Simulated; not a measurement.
# Ni2Te8Cu2, r2SCAN: a self-consistent calculation at fixed positions

Program: an electronic-structure code (development build), plane waves with its own PAW datasets. The cell is a known structure type with other elements put in, then strained and with its atoms displaced. It was generated, and needn't be a real material.

## Input

Lengths are in Å, energies in eV and positions fractional. Keys for the starting density, mixing and convergence are left out.

```yaml
crystal:
  lattice:
    - [4.55627, -0.074329, -0.06879]
    - [-0.128191, 7.826607, -0.056425]
    - [-0.625206, -0.053164, 8.504167]
  atoms:
    - { symbol: Ni, position: [0.477947, 0.014849, 0.985266] }
    - { symbol: Ni, position: [0.468553, 0.492026, 0.99284] }
    - { symbol: Te, position: [0.055986, 0.264055, 0.660148] }
    - { symbol: Te, position: [0.941574, 0.765662, 0.361505] }
    - { symbol: Te, position: [0.436784, 0.018228, 0.70153] }
    - { symbol: Te, position: [0.532835, 0.520316, 0.294275] }
    - { symbol: Te, position: [0.633501, 0.98538, 0.27344] }
    - { symbol: Te, position: [0.407559, 0.509661, 0.672625] }
    - { symbol: Cu, position: [0.947262, 0.262587, 0.330223] }
    - { symbol: Cu, position: [0.04329, 0.732245, 0.639121] }
    - { symbol: Te, position: [0.17791, 0.250215, 0.071307] }
    - { symbol: Te, position: [0.8103, 0.736103, 0.95961] }
kpoints:
  mp_grid: { grid: [4, 3, 2], shift: [0.5, 0.0, 0.5] }
magnetization:
  spin_polarized: false
scf:
  occupations: { method: methfessel_paxton, width: 0.0362 }
  lower_state_search: "off"
hamiltonian:
  pseudopotentials: { kind: paw }
  xc: r2scan
basis:
  ecutwfc: 500
```

## Result

- Free energy: -80907.9062 eV per cell, -6742.3255 eV per atom (its zero depends on the PAW datasets)
- Energy extrapolated to zero smearing: -80907.9062 eV per cell
- Valence electrons: 202
- k-points at the start of the run: 12
- Spin: not polarised

Electrons near each atom are the smooth valence density's integral over a sphere (radii in Å: Ni 1.38, Te 1.40, Cu 1.40). The spheres may overlap, only waves up to 11 Å⁻¹ are summed, and the values aren't ionic charges.

| Atom | Electrons |
|---|---|
| Ni 1 | 17.67 |
| Ni 2 | 17.66 |
| Te 3 | 14.27 |
| Te 4 | 14.45 |
| Te 5 | 14.19 |
| Te 6 | 14.15 |
| Te 7 | 14.41 |
| Te 8 | 14.28 |
| Cu 9 | 18.41 |
| Cu 10 | 18.56 |
| Te 11 | 14.22 |
| Te 12 | 14.09 |

Long-wave Fourier components of the smooth valence density, as its integral over the cell times exp(-iG·r), in electrons:

| h k l | d, Å | Re | Im |
|---|---|---|---|
| 0 0 1 | 8.493 | 6.70 | -2.75 |
| 0 1 0 | 7.823 | -4.64 | -0.18 |
| 0 1 -1 | 5.798 | 16.9 | -4.94 |
| 0 1 1 | 5.711 | -8.13 | -7.57 |
| 1 0 0 | 4.537 | -8.11 | -3.63 |
| 0 0 2 | 4.247 | -8.07 | -7.43 |
| 1 0 -1 | 4.158 | -68.4 | 1.98 |
| 1 -1 0 | 3.984 | 20.0 | 8.75 |
| 0 2 0 | 3.911 | -2.05 | -4.84 |
| 1 1 0 | 3.868 | -21.2 | 8.72 |
| 1 0 1 | 3.862 | -11.4 | -5.84 |
| 0 1 -2 | 3.756 | 2.79 | 3.76 |
| 0 1 2 | 3.709 | -10.4 | 11.4 |
| 1 -1 -1 | 3.708 | -0.69 | 7.16 |

This state isn't known to be the ground state.
